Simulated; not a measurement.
# Pt5Al5, PBEsol: a self-consistent calculation at fixed positions

Program: an electronic-structure code (development build), plane waves with its own PAW datasets. The cell is a known structure type with other elements put in, then strained and with its atoms displaced. It was generated, and needn't be a real material.

## Input

Lengths are in Å, energies in eV and positions fractional. Keys for the starting density, mixing and convergence are left out.

```yaml
crystal:
  lattice:
    - [-0.0034, 4.184043, -0.05824]
    - [4.948903, -2.145156, 3.567836]
    - [4.985464, 2.136966, -3.625689]
  atoms:
    - { symbol: Pt, position: [0.985423, 0.006973, 0.975706] }
    - { symbol: Pt, position: [0.949197, 0.298227, 0.254883] }
    - { symbol: Pt, position: [0.997457, 0.739239, 0.770206] }
    - { symbol: Pt, position: [0.313575, 0.445093, 0.757506] }
    - { symbol: Pt, position: [0.710672, 0.565072, 0.251] }
    - { symbol: Al, position: [0.999511, 0.522983, 0.517237] }
    - { symbol: Al, position: [0.682703, 0.834031, 0.487269] }
    - { symbol: Al, position: [0.356823, 0.143931, 0.535702] }
    - { symbol: Al, position: [0.43553, 0.794244, 0.961997] }
    - { symbol: Al, position: [0.594791, 0.239848, 0.011102] }
kpoints:
  mp_grid: { grid: [5, 3, 3], shift: [0.0, 0.0, 0.5] }
magnetization:
  spin_polarized: false
scf:
  occupations: { method: gaussian, width: 0.0208 }
  lower_state_search: "off"
hamiltonian:
  pseudopotentials: { kind: paw }
  xc: pbesol
basis:
  ecutwfc: 420
```

## Result

- Free energy: -64546.8542 eV per cell, -6454.6854 eV per atom (its zero depends on the PAW datasets)
- Energy extrapolated to zero smearing: -64546.8540 eV per cell
- Valence electrons: 105
- k-points at the start of the run: 23
- Spin: not polarised

Electrons near each atom are the smooth valence density's integral over a sphere (radii in Å: Pt 1.40, Al 1.40). The spheres may overlap, only waves up to 11 Å⁻¹ are summed, and the values aren't ionic charges.

| Atom | Electrons |
|---|---|
| Pt 1 | 17.57 |
| Pt 2 | 17.57 |
| Pt 3 | 17.67 |
| Pt 4 | 17.44 |
| Pt 5 | 17.54 |
| Al 6 | 2.87 |
| Al 7 | 2.45 |
| Al 8 | 2.68 |
| Al 9 | 2.71 |
| Al 10 | 2.40 |

Long-wave Fourier components of the smooth valence density, as its integral over the cell times exp(-iG·r), in electrons:

| h k l | d, Å | Re | Im |
|---|---|---|---|
| 0 0 1 | 5.826 | 15.6 | 3.05 |
| 0 1 0 | 5.763 | -18.1 | 1.27 |
| 0 1 1 | 4.967 | -3.42 | 6.32 |
| 1 -1 0 | 3.858 | 20.0 | -1.74 |
| 1 0 1 | 3.853 | 41.1 | 0.96 |
| 1 -1 1 | 3.653 | 15.2 | 9.91 |
| 0 1 -1 | 3.566 | 27.2 | -3.62 |
| 1 0 0 | 3.565 | 27.2 | 6.22 |
| 0 1 2 | 3.017 | 32.7 | 0.69 |
| 0 2 1 | 2.990 | 2.02 | 0.33 |
| 1 0 2 | 2.949 | -4.35 | 2.99 |
| 1 -2 0 | 2.937 | -23.4 | -5.19 |
| 0 0 2 | 2.913 | -29.7 | 7.56 |
| 1 -1 -1 | 2.906 | 7.63 | -7.45 |

This state isn't known to be the ground state.
